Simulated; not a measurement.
# O4Zr2, B3LYP: a self-consistent calculation at fixed positions

Program: an electronic-structure code (development build), plane waves with its own PAW datasets. The cell matches entry 1525705 of the Crystallography Open Database, at 1.000 times its volume per atom.

## Input

Lengths are in Å, energies in eV and positions fractional. Keys for the starting density, mixing and convergence are left out.

```yaml
crystal:
  lattice:
    - [3.5781, 0.0, 0.0]
    - [0.0, 3.5781, 0.0]
    - [0.0, 0.0, 5.1623]
  atoms:
    - { symbol: O, position: [0.0, 0.5, 0.0484] }
    - { symbol: O, position: [0.0, 0.5, 0.5484] }
    - { symbol: O, position: [0.5, 0.0, 0.4516] }
    - { symbol: O, position: [0.5, 0.0, 0.9516] }
    - { symbol: Zr, position: [0.0, 0.0, 0.0] }
    - { symbol: Zr, position: [0.5, 0.5, 0.5] }
kpoints:
  mp_grid: { grid: [3, 3, 2], shift: [0, 0, 0] }
magnetization:
  spin_polarized: false
scf:
  occupations: { method: fermi_dirac }
hamiltonian:
  pseudopotentials: { kind: paw }
  xc: b3lyp
basis:
  ecutwfc: 420
```

## Result

The hybrid ran on the mesh above. Its free energy and density were then corrected to a 5×5×4 mesh, by adding the change that a BLYP run showed between the two meshes.

- Free energy: -10669.8778 eV per cell, -1778.3130 eV per atom (its zero depends on the PAW datasets)
- Valence electrons: 48
- k-points at the start of the run: 6
- Spin: not polarised

Electrons near each atom are the smooth valence density's integral over a sphere (radii in Å: O 0.95, Zr 1.40). The spheres may overlap, only waves up to 11 Å⁻¹ are summed, and the values aren't ionic charges.

| Atom | Electrons |
|---|---|
| O 1 | 6.08 |
| O 2 | 6.08 |
| O 3 | 6.08 |
| O 4 | 6.08 |
| Zr 5 | 11.97 |
| Zr 6 | 11.97 |

Long-wave Fourier components of the smooth valence density, as its integral over the cell times exp(-iG·r), in electrons:

| h k l | d, Å | Re | Im |
|---|---|---|---|
| 0 1 1 | 2.941 | 11.6 | 0.00 |
| 0 1 -1 | 2.941 | 11.6 | 0.00 |
| 1 0 1 | 2.941 | 11.6 | 0.00 |
| 1 0 -1 | 2.941 | 11.6 | 0.00 |
| 0 0 2 | 2.581 | 24.0 | 0.00 |
| 1 1 0 | 2.530 | -6.86 | 0.00 |
| 1 -1 0 | 2.530 | -6.86 | 0.00 |
| 0 1 2 | 2.093 | 0.00 | 7.64 |
| 0 1 -2 | 2.093 | 0.00 | -7.64 |
| 1 0 2 | 2.093 | 0.00 | -7.64 |
| 1 0 -2 | 2.093 | 0.00 | 7.64 |
| 1 1 2 | 1.807 | -3.55 | 0.00 |
| 1 1 -2 | 1.807 | -3.55 | 0.00 |
| 1 -1 2 | 1.807 | -3.55 | 0.00 |

This state isn't known to be the ground state.
